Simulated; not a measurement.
# Sr2N4H8, PBE: a self-consistent calculation at fixed positions

Program: an electronic-structure code (development build), plane waves with its own PAW datasets. The cell is strained, with displaced atoms. It was generated, and needn't be a real material.

## Input

Lengths are in Å, energies in eV and positions fractional. Keys for the starting density, mixing and convergence are left out.

```yaml
crystal:
  lattice:
    - [-0.015333, 5.508786, 0.003364]
    - [5.49587, -0.015333, -0.013615]
    - [2.753893, 2.743359, -5.509084]
  atoms:
    - { symbol: Sr, position: [0.970978, 0.001724, 0.011524] }
    - { symbol: Sr, position: [0.745144, 0.223281, 0.533162] }
    - { symbol: "N", position: [0.227764, 0.245622, 0.514505] }
    - { symbol: "N", position: [0.971427, 0.478945, 0.019645] }
    - { symbol: "N", position: [0.507262, 0.022089, 0.964344] }
    - { symbol: "N", position: [0.746557, 0.754966, 0.487227] }
    - { symbol: H, position: [0.858658, 0.702456, 0.584821] }
    - { symbol: H, position: [0.453515, 0.790551, 0.087644] }
    - { symbol: H, position: [0.543884, 0.698513, 0.582565] }
    - { symbol: H, position: [0.440262, 0.11988, 0.101732] }
    - { symbol: H, position: [0.87213, 0.5436, 0.886631] }
    - { symbol: H, position: [0.297248, 0.151973, 0.399377] }
    - { symbol: H, position: [0.197799, 0.57081, 0.902917] }
    - { symbol: H, position: [0.3118, 0.450387, 0.381228] }
kpoints:
  mp_grid: { grid: [4, 4, 3], shift: [0.0, 0.5, 0.5] }
magnetization:
  spin_polarized: false
scf:
  occupations: { method: fermi_dirac }
  lower_state_search: "off"
hamiltonian:
  pseudopotentials: { kind: paw }
  xc: pbe
basis:
  ecutwfc: 420
```

## Result

- Free energy: -8757.9452 eV per cell, -625.5675 eV per atom (its zero depends on the PAW datasets)
- Energy extrapolated to zero smearing: -8757.9452 eV per cell
- Valence electrons: 48
- k-points at the start of the run: 24
- Spin: not polarised

Electrons near each atom are the smooth valence density's integral over a sphere (radii in Å: Sr 1.40, N 1.02, H 0.66). The spheres may overlap, only waves up to 11 Å⁻¹ are summed, and the values aren't ionic charges.

| Atom | Electrons |
|---|---|
| Sr 1 | 8.05 |
| Sr 2 | 8.10 |
| N 3 | 5.16 |
| N 4 | 4.95 |
| N 5 | 4.98 |
| N 6 | 5.24 |
| H 7 | 0.93 |
| H 8 | 0.77 |
| H 9 | 0.99 |
| H 10 | 0.72 |
| H 11 | 0.75 |
| H 12 | 0.92 |
| H 13 | 0.78 |
| H 14 | 0.91 |

Long-wave Fourier components of the smooth valence density, as its integral over the cell times exp(-iG·r), in electrons:

| h k l | d, Å | Re | Im |
|---|---|---|---|
| 0 0 1 | 5.504 | -0.07 | 1.39 |
| 1 0 0 | 4.929 | 5.93 | 8.25 |
| 0 1 1 | 4.927 | 6.51 | 5.70 |
| 1 0 1 | 4.924 | 4.75 | -5.51 |
| 0 1 0 | 4.907 | 7.15 | -7.06 |
| 1 -1 0 | 3.901 | 0.20 | 1.92 |
| 1 1 1 | 3.880 | 0.39 | 0.34 |
| 1 -1 -1 | 3.189 | -7.13 | 1.13 |
| 1 -1 1 | 3.176 | -7.06 | -2.81 |
| 1 1 2 | 3.175 | -6.76 | -2.88 |
| 1 1 0 | 3.167 | -6.80 | 0.75 |
| 0 1 2 | 3.059 | 3.52 | -4.72 |
| 1 0 -1 | 3.055 | 5.82 | -2.73 |
| 1 0 2 | 3.052 | 6.89 | 4.11 |

This state isn't known to be the ground state.
